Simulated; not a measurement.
# CNH3, PBE: a self-consistent calculation at fixed positions

Program: an electronic-structure code (development build), plane waves with its own PAW datasets. The system is an isolated atom, molecule or cluster in a periodic box.

## Input

Lengths are in Å, energies in eV and positions fractional. Keys for the starting density, mixing and convergence are left out.

```yaml
crystal:
  lattice:
    - [11.926014, 0.0, 0.0]
    - [0.0, 11.991813, 0.0]
    - [0.0, 0.0, 11.215508]
  atoms:
    - { symbol: C, position: [0.524372508, 0.522346437, 0.502237322] }
    - { symbol: "N", position: [0.419425358, 0.473953328, 0.492196157] }
    - { symbol: H, position: [0.58797639, 0.485712523, 0.45764356] }
    - { symbol: H, position: [0.528057696, 0.590237172, 0.561874554] }
    - { symbol: H, position: [0.41202361, 0.409762828, 0.438125446] }
kpoints:
  mp_grid: { grid: [1, 1, 1], shift: [0.0, 0.0, 0.0] }
magnetization:
  spin_polarized: false
scf:
  occupations: { method: fermi_dirac }
  lower_state_search: "off"
hamiltonian:
  pseudopotentials: { kind: paw }
  xc: pbe
basis:
  ecutwfc: 420
```

## Result

- Free energy: -681.5709 eV per cell, -136.3142 eV per atom (its zero depends on the PAW datasets)
- Energy extrapolated to zero smearing: -681.5709 eV per cell
- Valence electrons: 12
- k-points at the start of the run: 1
- Spin: not polarised

Electrons near each atom are the smooth valence density's integral over a sphere (radii in Å: C 1.06, N 1.02, H 0.66). The spheres may overlap, only waves up to 11 Å⁻¹ are summed, and the values aren't ionic charges.

| Atom | Electrons |
|---|---|
| C 1 | 4.57 |
| N 2 | 5.19 |
| H 3 | 0.98 |
| H 4 | 0.91 |
| H 5 | 1.03 |

Long-wave Fourier components of the smooth valence density, as its integral over the cell times exp(-iG·r), in electrons:

| h k l | d, Å | Re | Im |
|---|---|---|---|
| 0 1 0 | 11.992 | -11.3 | -0.31 |
| 1 0 0 | 11.926 | -10.6 | -1.77 |
| 0 0 1 | 11.216 | -11.4 | -0.36 |
| 1 1 0 | 8.456 | 9.26 | 1.81 |
| 1 -1 0 | 8.456 | 10.7 | 1.50 |
| 0 1 1 | 8.191 | 10.4 | 0.66 |
| 0 1 -1 | 8.191 | 11.1 | -0.05 |
| 1 0 1 | 8.170 | 9.92 | 1.97 |
| 1 0 -1 | 8.170 | 10.3 | 1.43 |
| 1 1 1 | 6.752 | -8.35 | -1.97 |
| 1 1 -1 | 6.752 | -9.31 | -1.53 |
| 1 -1 1 | 6.752 | -10.4 | -1.76 |
| 1 -1 -1 | 6.752 | -10.0 | -1.13 |
| 0 2 0 | 5.996 | 9.35 | 0.60 |

This state isn't known to be the ground state.
